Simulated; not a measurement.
# Tb2Ag4Si4, PBE: a self-consistent calculation at fixed positions

Program: an electronic-structure code (development build), plane waves with its own PAW datasets. The cell is a known structure type with other elements put in, at an estimated volume. It was generated, and needn't be a real material.

## Input

Lengths are in Å, energies in eV and positions fractional. Keys for the starting density, mixing and convergence are left out.

```yaml
crystal:
  lattice:
    - [0.0, 4.22387174, 0.0]
    - [4.22387174, 0.0, 0.0]
    - [4.22387073, 4.22387073, -10.65193673]
  atoms:
    - { symbol: Tb, position: [0.0, 0.0, 0.0], spin: 6.0 }
    - { symbol: Tb, position: [0.0, 0.0, 0.5], spin: -6.0 }
    - { symbol: Ag, position: [0.75, 0.25, 0.25] }
    - { symbol: Ag, position: [0.75, 0.25, 0.75] }
    - { symbol: Ag, position: [0.25, 0.75, 0.25] }
    - { symbol: Ag, position: [0.25, 0.75, 0.75] }
    - { symbol: Si, position: [0.378, 0.378, 0.122] }
    - { symbol: Si, position: [0.378, 0.378, 0.622] }
    - { symbol: Si, position: [0.622, 0.622, 0.378] }
    - { symbol: Si, position: [0.622, 0.622, 0.878] }
kpoints:
  mp_grid: { grid: [5, 5, 2], shift: [0.5, 0.5, 0.5] }
magnetization:
  spin_polarized: true
scf:
  occupations: { method: fermi_dirac }
hamiltonian:
  pseudopotentials: { kind: paw }
  xc: pbe
basis:
  ecutwfc: 420
```

## Result

- Free energy: -52796.3434 eV per cell, -5279.6343 eV per atom (its zero depends on the PAW datasets)
- Energy extrapolated to zero smearing: -52796.1315 eV per cell
- Valence electrons: 130
- k-points at the start of the run: 15
- Spin: collinear
- Total spin moment of the cell: about -0.1 μB

Electrons near each atom are the smooth valence density's integral over a sphere (radii in Å: Tb 1.40, Ag 1.40, Si 1.40). The spheres may overlap, only waves up to 11 Å⁻¹ are summed, and the values aren't ionic charges. The spin moments are the program's own, from other spheres that don't overlap.

| Atom | Electrons | Spin moment, μB |
|---|---|---|
| Tb 1 | 16.67 | 5.79 |
| Tb 2 | 16.67 | -5.79 |
| Ag 3 | 18.34 | 0.00 |
| Ag 4 | 18.34 | 0.00 |
| Ag 5 | 18.34 | 0.00 |
| Ag 6 | 18.34 | 0.00 |
| Si 7 | 3.45 | -0.02 |
| Si 8 | 3.45 | 0.01 |
| Si 9 | 3.45 | 0.01 |
| Si 10 | 3.45 | -0.02 |

Long-wave Fourier components of the smooth valence density, as its integral over the cell times exp(-iG·r), in electrons:

| h k l | d, Å | Re | Im |
|---|---|---|---|
| 0 0 2 | 5.326 | -34.0 | 0.00 |
| 1 0 0 | 3.926 | 21.9 | 0.00 |
| 0 1 0 | 3.926 | 21.9 | 0.00 |
| 0 1 2 | 3.926 | 21.9 | 0.00 |
| 1 0 2 | 3.926 | 21.9 | 0.00 |
| 1 1 2 | 2.987 | -23.3 | 0.00 |
| 1 -1 0 | 2.987 | -23.3 | 0.00 |
| 0 1 4 | 2.718 | 23.3 | 0.00 |
| 0 1 -2 | 2.718 | 23.3 | 0.00 |
| 1 0 4 | 2.718 | 23.3 | 0.00 |
| 1 0 -2 | 2.718 | 23.3 | 0.00 |
| 0 0 4 | 2.663 | 63.7 | 0.00 |
| 1 1 0 | 2.605 | 65.4 | 0.00 |
| 1 1 4 | 2.605 | 65.4 | 0.00 |

This state isn't known to be the ground state. An open f shell has many self-consistent states, and a run often ends in a higher one.
